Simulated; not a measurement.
# Ba2CaMoS6, B3LYP: a self-consistent calculation at fixed positions

Program: an electronic-structure code (development build), plane waves with its own PAW datasets. The cell is a known structure type with other elements put in, at an estimated volume. It was generated, and needn't be a real material.

## Input

Lengths are in Å, energies in eV and positions fractional. Keys for the starting density, mixing and convergence are left out.

```yaml
crystal:
  lattice:
    - [0.0, 4.854242, 4.854242]
    - [4.854242, 0.0, 4.854242]
    - [4.854242, 4.854242, 0.0]
  atoms:
    - { symbol: Ba, position: [0.25, 0.25, 0.25] }
    - { symbol: Ba, position: [0.75, 0.75, 0.75] }
    - { symbol: Ca, position: [0.0, 0.0, 0.0] }
    - { symbol: Mo, position: [0.5, 0.5, 0.5] }
    - { symbol: S, position: [0.72814, 0.27186, 0.27186] }
    - { symbol: S, position: [0.27186, 0.72814, 0.27186] }
    - { symbol: S, position: [0.27186, 0.72814, 0.72814] }
    - { symbol: S, position: [0.72814, 0.27186, 0.72814] }
    - { symbol: S, position: [0.27186, 0.27186, 0.72814] }
    - { symbol: S, position: [0.72814, 0.72814, 0.27186] }
kpoints:
  mp_grid: { grid: [2, 2, 2], shift: [0, 0, 0] }
magnetization:
  spin_polarized: false
scf:
  occupations: { method: fermi_dirac }
hamiltonian:
  pseudopotentials: { kind: paw }
  xc: b3lyp
basis:
  ecutwfc: 420
```

## Result

The hybrid ran on the mesh above. Its free energy and density were then corrected to a 3×3×3 mesh, by adding the change that a BLYP run showed between the two meshes.

- Free energy: -24174.2765 eV per cell, -2417.4276 eV per atom (its zero depends on the PAW datasets)
- Valence electrons: 80
- k-points at the start of the run: 3
- Spin: not polarised

Electrons near each atom are the smooth valence density's integral over a sphere (radii in Å: Ba 1.40, Ca 1.40, Mo 1.40, S 1.32). The spheres may overlap, only waves up to 11 Å⁻¹ are summed, and the values aren't ionic charges.

| Atom | Electrons |
|---|---|
| Ba 1 | 7.30 |
| Ba 2 | 7.30 |
| Ca 3 | 8.67 |
| Mo 4 | 13.40 |
| S 5 | 5.61 |
| S 6 | 5.61 |
| S 7 | 5.61 |
| S 8 | 5.61 |
| S 9 | 5.61 |
| S 10 | 5.61 |

Long-wave Fourier components of the smooth valence density, as its integral over the cell times exp(-iG·r), in electrons:

| h k l | d, Å | Re | Im |
|---|---|---|---|
| 0 0 1 | 5.605 | -7.25 | 0.00 |
| 0 1 0 | 5.605 | -7.25 | 0.00 |
| 1 0 0 | 5.605 | -7.25 | 0.00 |
| 1 1 1 | 5.605 | -7.25 | 0.00 |
| 0 1 1 | 4.854 | 15.2 | 0.00 |
| 1 0 1 | 4.854 | 15.2 | 0.00 |
| 1 1 0 | 4.854 | 15.2 | 0.00 |
| 0 1 -1 | 3.433 | 17.0 | 0.00 |
| 1 0 -1 | 3.433 | 17.0 | 0.00 |
| 1 1 2 | 3.433 | 17.0 | 0.00 |
| 1 2 1 | 3.433 | 17.0 | 0.00 |
| 1 -1 0 | 3.433 | 17.0 | 0.00 |
| 2 1 1 | 3.433 | 17.0 | 0.00 |
| 0 1 2 | 2.927 | -1.18 | 0.00 |

This state isn't known to be the ground state.
